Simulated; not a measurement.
# Os7Gd4, a composed functional: a self-consistent calculation at fixed positions

Program: an electronic-structure code (development build), plane waves with its own PAW datasets. The cell is a crystal's, with a point defect. It was generated, and needn't be a real material.

## Input

Lengths are in Å, energies in eV and positions fractional. Keys for the starting density, mixing and convergence are left out.

```yaml
crystal:
  lattice:
    - [5.383796, -0.131744, -0.173091]
    - [-2.805992, 4.912065, 0.09977]
    - [-0.287607, 0.025372, 8.76419]
  atoms:
    - { symbol: Os, position: [0.044946, 0.026494, 0.001682] }
    - { symbol: Os, position: [0.997246, 0.99654, 0.496805] }
    - { symbol: Os, position: [0.811239, 0.651716, 0.254454] }
    - { symbol: Os, position: [0.172078, 0.863959, 0.75078] }
    - { symbol: Os, position: [0.321743, 0.14759, 0.264195] }
    - { symbol: Os, position: [0.181963, 0.34459, 0.744013] }
    - { symbol: Os, position: [0.647145, 0.820226, 0.745787] }
    - { symbol: Gd, position: [0.365196, 0.743758, 0.050841] }
    - { symbol: Gd, position: [0.651037, 0.309008, 0.566447] }
    - { symbol: Gd, position: [0.305082, 0.653563, 0.447436] }
    - { symbol: Gd, position: [0.61421, 0.339963, 0.939642] }
kpoints:
  mp_grid: { grid: [4, 4, 2], shift: [0.5, 0.5, 0.0] }
magnetization:
  spin_polarized: false
scf:
  occupations: { method: gaussian, width: 0.1063 }
  lower_state_search: "off"
hamiltonian:
  pseudopotentials: { kind: paw }
  xc:
    exchange: { pbe: { weight: 1.0, kappa: 1.208, mu: 0.1076 } }
    correlation: { pbe: { weight: 1.0, beta: 0.037 } }
basis:
  ecutwfc: 420
```

## Result

- Free energy: -115487.6539 eV per cell, -10498.8776 eV per atom (its zero depends on the PAW datasets)
- Energy extrapolated to zero smearing: -115487.2252 eV per cell
- Valence electrons: 184
- k-points at the start of the run: 16
- Spin: not polarised

Electrons near each atom are the smooth valence density's integral over a sphere (radii in Å: Os 1.40, Gd 1.40). The spheres may overlap, only waves up to 11 Å⁻¹ are summed, and the values aren't ionic charges.

| Atom | Electrons |
|---|---|
| Os 1 | 14.85 |
| Os 2 | 14.82 |
| Os 3 | 14.68 |
| Os 4 | 14.92 |
| Os 5 | 14.79 |
| Os 6 | 14.90 |
| Os 7 | 14.87 |
| Gd 8 | 15.95 |
| Gd 9 | 15.98 |
| Gd 10 | 15.94 |
| Gd 11 | 16.07 |

Long-wave Fourier components of the smooth valence density, as its integral over the cell times exp(-iG·r), in electrons:

| h k l | d, Å | Re | Im |
|---|---|---|---|
| 0 0 1 | 8.750 | -2.33 | 16.8 |
| 0 1 0 | 4.842 | 10.8 | 9.48 |
| 1 -1 0 | 4.795 | 17.5 | -17.8 |
| 1 0 0 | 4.604 | -5.48 | -18.3 |
| 0 0 2 | 4.375 | 4.45 | 1.17 |
| 1 -1 -1 | 4.314 | 16.3 | -1.54 |
| 0 1 1 | 4.242 | 11.3 | 5.27 |
| 0 1 -1 | 4.231 | -3.20 | -1.94 |
| 1 0 -1 | 4.168 | -3.80 | -3.13 |
| 1 -1 1 | 4.103 | -12.1 | -7.19 |
| 1 0 1 | 3.987 | -8.79 | -1.20 |
| 1 -1 -2 | 3.332 | -16.4 | 2.00 |
| 1 0 -2 | 3.261 | -6.54 | 2.17 |
| 0 1 2 | 3.252 | 2.19 | -10.9 |

This state isn't known to be the ground state.
